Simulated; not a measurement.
# RuTi, PBE0: a self-consistent calculation at fixed positions

Program: an electronic-structure code (development build), plane waves with its own PAW datasets. The cell is a known structure type with other elements put in, at an estimated volume. It was generated, and needn't be a real material.

## Input

Lengths are in Å, energies in eV and positions fractional. Keys for the starting density, mixing and convergence are left out.

```yaml
crystal:
  lattice:
    - [3.131195, 0.0, 0.0]
    - [0.0, 3.131195, 0.0]
    - [0.0, 0.0, 3.131195]
  atoms:
    - { symbol: Ru, position: [0.0, 0.0, 0.0] }
    - { symbol: Ti, position: [0.5, 0.5, 0.5] }
kpoints:
  mp_grid: { grid: [4, 4, 4], shift: [0, 0, 0] }
magnetization:
  spin_polarized: false
scf:
  occupations: { method: fermi_dirac }
hamiltonian:
  pseudopotentials: { kind: paw }
  xc: pbe0
basis:
  ecutwfc: 420
```

## Result

The hybrid ran on the mesh above. Its free energy and density were then corrected to a 6×6×6 mesh, by adding the change that a PBE run showed between the two meshes.

- Free energy: -8380.9200 eV per cell, -4190.4600 eV per atom (its zero depends on the PAW datasets)
- Valence electrons: 28
- k-points at the start of the run: 10
- Spin: not polarised

Electrons near each atom are the smooth valence density's integral over a sphere (radii in Å: Ru 1.40, Ti 1.40). The spheres may overlap, only waves up to 11 Å⁻¹ are summed, and the values aren't ionic charges.

| Atom | Electrons |
|---|---|
| Ru 1 | 15.20 |
| Ti 2 | 10.94 |

Long-wave Fourier components of the smooth valence density, as its integral over the cell times exp(-iG·r), in electrons:

| h k l | d, Å | Re | Im |
|---|---|---|---|
| 0 0 1 | 3.131 | 2.59 | 0.00 |
| 0 1 0 | 3.131 | 2.59 | 0.00 |
| 1 0 0 | 3.131 | 2.59 | 0.00 |
| 0 1 1 | 2.214 | 12.0 | 0.00 |
| 0 1 -1 | 2.214 | 12.0 | 0.00 |
| 1 0 1 | 2.214 | 12.0 | 0.00 |
| 1 0 -1 | 2.214 | 12.0 | 0.00 |
| 1 1 0 | 2.214 | 12.0 | 0.00 |
| 1 -1 0 | 2.214 | 12.0 | 0.00 |
| 1 1 1 | 1.808 | 0.62 | 0.00 |
| 1 1 -1 | 1.808 | 0.62 | 0.00 |
| 1 -1 1 | 1.808 | 0.62 | 0.00 |
| 1 -1 -1 | 1.808 | 0.62 | 0.00 |
| 0 0 2 | 1.566 | 6.61 | 0.00 |

This state isn't known to be the ground state.
